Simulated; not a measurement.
# Ag2As4Ce2, PBE: a self-consistent calculation at fixed positions

Program: an electronic-structure code (development build), plane waves with its own PAW datasets. The cell is strained, with displaced atoms. It was generated, and needn't be a real material.

## Input

Lengths are in Å, energies in eV and positions fractional. Keys for the starting density, mixing and convergence are left out.

```yaml
crystal:
  lattice:
    - [4.261359, 0.004355, -0.073605]
    - [0.004355, 4.06718, 0.022473]
    - [-0.190004, 0.058013, 10.210208]
  atoms:
    - { symbol: Ag, position: [0.74344, 0.24448, 0.004138] }
    - { symbol: Ag, position: [0.242987, 0.733792, 0.996644] }
    - { symbol: As, position: [0.2455, 0.250726, 0.173319] }
    - { symbol: As, position: [0.76641, 0.737289, 0.83288] }
    - { symbol: Ce, position: [0.228836, 0.253534, 0.735239] }
    - { symbol: Ce, position: [0.741594, 0.74613, 0.272397] }
    - { symbol: As, position: [0.763737, 0.277552, 0.501193] }
    - { symbol: As, position: [0.242276, 0.74702, 0.50223] }
kpoints:
  mp_grid: { grid: [4, 5, 2], shift: [0.0, 0.0, 0.0] }
magnetization:
  spin_polarized: false
scf:
  occupations: { method: fermi_dirac }
  lower_state_search: "off"
hamiltonian:
  pseudopotentials: { kind: paw }
  xc: pbe
basis:
  ecutwfc: 420
```

## Result

- Free energy: -47762.9150 eV per cell, -5970.3644 eV per atom (its zero depends on the PAW datasets)
- Energy extrapolated to zero smearing: -47762.7265 eV per cell
- Valence electrons: 122
- k-points at the start of the run: 22
- Spin: not polarised

Electrons near each atom are the smooth valence density's integral over a sphere (radii in Å: Ag 1.40, As 1.40, Ce 1.40). The spheres may overlap, only waves up to 11 Å⁻¹ are summed, and the values aren't ionic charges.

| Atom | Electrons |
|---|---|
| Ag 1 | 18.17 |
| Ag 2 | 18.18 |
| As 3 | 14.11 |
| As 4 | 14.16 |
| Ce 5 | 9.30 |
| Ce 6 | 9.30 |
| As 7 | 13.92 |
| As 8 | 13.91 |

Long-wave Fourier components of the smooth valence density, as its integral over the cell times exp(-iG·r), in electrons:

| h k l | d, Å | Re | Im |
|---|---|---|---|
| 0 0 1 | 10.205 | 19.0 | 0.01 |
| 0 0 2 | 5.103 | 28.2 | 0.60 |
| 1 0 0 | 4.259 | 3.84 | -0.03 |
| 0 1 0 | 4.067 | -4.60 | 0.07 |
| 1 0 -1 | 3.982 | 5.84 | -1.99 |
| 1 0 1 | 3.881 | -7.61 | 2.10 |
| 0 1 1 | 3.793 | -7.62 | -0.97 |
| 0 1 -1 | 3.764 | 9.19 | 0.64 |
| 0 0 3 | 3.402 | -12.1 | 1.49 |
| 1 0 -2 | 3.329 | 19.7 | 0.26 |
| 1 0 2 | 3.213 | -18.6 | 1.28 |
| 0 1 2 | 3.198 | -23.2 | 0.15 |
| 0 1 -2 | 3.163 | 18.7 | 1.66 |
| 1 1 0 | 2.945 | 15.7 | 0.04 |

This state isn't known to be the ground state.
